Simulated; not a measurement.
# Se2Sn2Te4, PBE: a self-consistent calculation at fixed positions

Program: an electronic-structure code (development build), plane waves with its own PAW datasets. The cell is a known structure type with other elements put in, at an estimated volume. It was generated, and needn't be a real material.

## Input

Lengths are in Å, energies in eV and positions fractional. Keys for the starting density, mixing and convergence are left out.

```yaml
crystal:
  lattice:
    - [-4.268422, 4.268422, 3.608611]
    - [4.268422, -4.268422, 3.608611]
    - [4.268422, 4.268422, -3.608611]
  atoms:
    - { symbol: Se, position: [0.25, 0.25, 0.0] }
    - { symbol: Se, position: [0.75, 0.75, 0.0] }
    - { symbol: Sn, position: [0.75, 0.25, 0.5] }
    - { symbol: Sn, position: [0.25, 0.75, 0.5] }
    - { symbol: Te, position: [0.6813, 0.1813, 0.8626] }
    - { symbol: Te, position: [0.1813, 0.3187, 0.5] }
    - { symbol: Te, position: [0.3187, 0.8187, 0.1374] }
    - { symbol: Te, position: [0.8187, 0.6813, 0.5] }
kpoints:
  mp_grid: { grid: [3, 3, 3], shift: [0.5, 0.5, 0.5] }
magnetization:
  spin_polarized: false
scf:
  occupations: { method: fermi_dirac }
  lower_state_search: "off"
hamiltonian:
  pseudopotentials: { kind: paw }
  xc: pbe
basis:
  ecutwfc: 420
```

## Result

- Free energy: -50904.4725 eV per cell, -6363.0591 eV per atom (its zero depends on the PAW datasets)
- Energy extrapolated to zero smearing: -50904.3771 eV per cell
- Valence electrons: 124
- k-points at the start of the run: 6
- Spin: not polarised

Electrons near each atom are the smooth valence density's integral over a sphere (radii in Å: Se 1.40, Sn 1.40, Te 1.40). The spheres may overlap, only waves up to 11 Å⁻¹ are summed, and the values aren't ionic charges.

| Atom | Electrons |
|---|---|
| Se 1 | 14.58 |
| Se 2 | 14.58 |
| Sn 3 | 12.22 |
| Sn 4 | 12.22 |
| Te 5 | 13.97 |
| Te 6 | 13.97 |
| Te 7 | 13.97 |
| Te 8 | 13.97 |

Long-wave Fourier components of the smooth valence density, as its integral over the cell times exp(-iG·r), in electrons:

| h k l | d, Å | Re | Im |
|---|---|---|---|
| 0 0 1 | 6.037 | -4.43 | 0.00 |
| 1 -1 0 | 6.037 | -4.43 | 0.00 |
| 1 -1 1 | 4.268 | 15.7 | 0.00 |
| 1 -1 -1 | 4.268 | 15.7 | 0.00 |
| 1 1 -1 | 3.609 | 0.50 | 0.00 |
| 0 1 1 | 3.375 | 28.5 | 0.00 |
| 0 1 -2 | 3.375 | -28.5 | 0.00 |
| 1 0 1 | 3.375 | -28.5 | 0.00 |
| 1 0 -2 | 3.375 | 28.5 | 0.00 |
| 1 -2 0 | 3.375 | -28.5 | 0.00 |
| 1 -2 1 | 3.375 | 28.5 | 0.00 |
| 2 -1 0 | 3.375 | 28.5 | 0.00 |
| 2 -1 -1 | 3.375 | -28.5 | 0.00 |
| 0 2 -1 | 3.097 | -12.2 | 0.00 |

This state isn't known to be the ground state.
